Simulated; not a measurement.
# H4F6Zr2, r2SCAN: a self-consistent calculation at fixed positions

Program: an electronic-structure code (development build), plane waves with its own PAW datasets. The cell is a known structure type with other elements put in, at an estimated volume, with no exact symmetry. It was generated, and needn't be a real material.

## Input

Lengths are in Å, energies in eV and positions fractional. Keys for the starting density, mixing and convergence are left out.

```yaml
crystal:
  lattice:
    - [2.56292455, 4.3627984, 0.00411807]
    - [2.68247651, -4.43440169, -0.00644477]
    - [2.01135477, -0.03327866, -4.8494466]
  atoms:
    - { symbol: H, position: [0.735676, 0.256818, 0.753336] }
    - { symbol: H, position: [0.267694, 0.73048, 0.256622] }
    - { symbol: F, position: [0.513904, 0.00067, 0.504465] }
    - { symbol: F, position: [0.9866, 0.498798, 0.002853] }
    - { symbol: Zr, position: [0.056073, 0.882968, 0.7651] }
    - { symbol: Zr, position: [0.909573, 0.060242, 0.261375] }
    - { symbol: F, position: [0.867817, 0.700031, 0.525619] }
    - { symbol: F, position: [0.34764, 0.123207, 0.962626] }
    - { symbol: F, position: [0.157985, 0.307683, 0.494336] }
    - { symbol: F, position: [0.675503, 0.838434, 0.025278] }
    - { symbol: H, position: [0.440666, 0.567894, 0.749481] }
    - { symbol: H, position: [0.570238, 0.419429, 0.274534] }
kpoints:
  mp_grid: { grid: [4, 4, 4], shift: [0.5, 0.0, 0.5] }
magnetization:
  spin_polarized: false
scf:
  occupations: { method: gaussian, width: 0.0124 }
  lower_state_search: "off"
hamiltonian:
  pseudopotentials: { kind: paw }
  xc: r2scan
basis:
  ecutwfc: 500
```

## Result

- Free energy: -13308.0121 eV per cell, -1109.0010 eV per atom (its zero depends on the PAW datasets)
- Energy extrapolated to zero smearing: -13308.0113 eV per cell
- Valence electrons: 70
- k-points at the start of the run: 32
- Spin: not polarised

Electrons near each atom are the smooth valence density's integral over a sphere (radii in Å: H 0.66, F 0.96, Zr 1.40). The spheres may overlap, only waves up to 11 Å⁻¹ are summed, and the values aren't ionic charges.

| Atom | Electrons |
|---|---|
| H 1 | 0.52 |
| H 2 | 0.53 |
| F 3 | 6.78 |
| F 4 | 6.79 |
| Zr 5 | 10.71 |
| Zr 6 | 10.32 |
| F 7 | 6.89 |
| F 8 | 6.75 |
| F 9 | 6.76 |
| F 10 | 6.81 |
| H 11 | 0.57 |
| H 12 | 0.55 |

Long-wave Fourier components of the smooth valence density, as its integral over the cell times exp(-iG·r), in electrons:

| h k l | d, Å | Re | Im |
|---|---|---|---|
| 0 0 1 | 4.848 | -0.08 | 1.34 |
| 1 -1 0 | 4.397 | 6.51 | -1.72 |
| 0 1 0 | 4.287 | 15.1 | 3.28 |
| 1 0 0 | 4.200 | 13.3 | 2.38 |
| 0 1 1 | 3.947 | -6.77 | 0.81 |
| 1 0 1 | 3.872 | 5.60 | 1.16 |
| 1 -1 -1 | 3.261 | -15.0 | -1.55 |
| 1 -1 1 | 3.253 | 10.4 | -2.76 |
| 0 1 -1 | 2.776 | 3.74 | 1.86 |
| 1 0 -1 | 2.755 | -5.82 | 0.18 |
| 1 1 1 | 2.602 | -1.28 | -3.44 |
| 1 -2 0 | 2.535 | -0.59 | -1.82 |
| 0 1 2 | 2.507 | 0.29 | 1.47 |
| 1 0 2 | 2.486 | -1.10 | -0.25 |

This state isn't known to be the ground state.
